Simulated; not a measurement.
# Sr2Cl4O8, a composed functional: a self-consistent calculation at fixed positions

Program: an electronic-structure code (development build), plane waves with its own PAW datasets. The cell is strained, with displaced atoms. It was generated, and needn't be a real material.

## Input

Lengths are in Å, energies in eV and positions fractional. Keys for the starting density, mixing and convergence are left out.

```yaml
crystal:
  lattice:
    - [5.845471, 0.007555, 0.039081]
    - [2.914681, -6.374356, -0.013243]
    - [-0.039073, -0.030741, -6.059994]
  atoms:
    - { symbol: Sr, position: [0.246238, 0.513477, 0.734698] }
    - { symbol: Sr, position: [0.765989, 0.46924, 0.261033] }
    - { symbol: Cl, position: [0.58548, 0.848574, 0.727429] }
    - { symbol: Cl, position: [0.915643, 0.157724, 0.739817] }
    - { symbol: Cl, position: [0.409578, 0.162331, 0.269101] }
    - { symbol: Cl, position: [0.089399, 0.842331, 0.229313] }
    - { symbol: O, position: [0.481746, 0.71846, 0.899447] }
    - { symbol: O, position: [0.031868, 0.291501, 0.903242] }
    - { symbol: O, position: [0.710037, 0.309575, 0.596367] }
    - { symbol: O, position: [0.811797, 0.718896, 0.618911] }
    - { symbol: O, position: [0.484603, 0.283266, 0.090674] }
    - { symbol: O, position: [0.980561, 0.720902, 0.075684] }
    - { symbol: O, position: [0.25935, 0.743147, 0.383123] }
    - { symbol: O, position: [0.221129, 0.296285, 0.41765] }
kpoints:
  mp_grid: { grid: [4, 3, 3], shift: [0.0, 0.5, 0.5] }
magnetization:
  spin_polarized: false
scf:
  occupations: { method: gaussian, width: 0.1069 }
  lower_state_search: "off"
hamiltonian:
  pseudopotentials: { kind: paw }
  xc: { exchange: r2scan, correlation: pbesol }
basis:
  ecutwfc: 500
```

## Result

- Free energy: -16017.1648 eV per cell, -1144.0832 eV per atom (its zero depends on the PAW datasets)
- Energy extrapolated to zero smearing: -16017.1648 eV per cell
- Valence electrons: 96
- k-points at the start of the run: 19
- Spin: not polarised

Electrons near each atom are the smooth valence density's integral over a sphere (radii in Å: Sr 1.40, Cl 1.28, O 0.95). The spheres may overlap, only waves up to 11 Å⁻¹ are summed, and the values aren't ionic charges.

| Atom | Electrons |
|---|---|
| Sr 1 | 8.04 |
| Sr 2 | 7.98 |
| Cl 3 | 7.72 |
| Cl 4 | 7.32 |
| Cl 5 | 8.00 |
| Cl 6 | 8.68 |
| O 7 | 5.71 |
| O 8 | 5.67 |
| O 9 | 5.96 |
| O 10 | 6.06 |
| O 11 | 5.85 |
| O 12 | 5.84 |
| O 13 | 6.28 |
| O 14 | 6.06 |

Long-wave Fourier components of the smooth valence density, as its integral over the cell times exp(-iG·r), in electrons:

| h k l | d, Å | Re | Im |
|---|---|---|---|
| 0 1 0 | 6.378 | -12.7 | -0.38 |
| 0 0 1 | 6.059 | -1.08 | 1.43 |
| 1 0 0 | 5.319 | 2.27 | -2.46 |
| 1 1 0 | 5.309 | -0.67 | 1.55 |
| 0 1 1 | 4.415 | -1.33 | 0.56 |
| 0 1 -1 | 4.371 | 2.64 | 2.99 |
| 1 0 -1 | 4.030 | 8.39 | -0.99 |
| 1 1 -1 | 4.008 | -5.81 | 2.25 |
| 1 1 1 | 3.978 | 5.59 | -1.21 |
| 1 0 1 | 3.966 | -7.38 | -0.75 |
| 1 -1 0 | 3.442 | -1.31 | -2.47 |
| 1 2 0 | 3.434 | -1.99 | 1.91 |
| 0 2 0 | 3.189 | -28.5 | 5.56 |
| 0 0 2 | 3.030 | -9.74 | -1.29 |

This state isn't known to be the ground state.
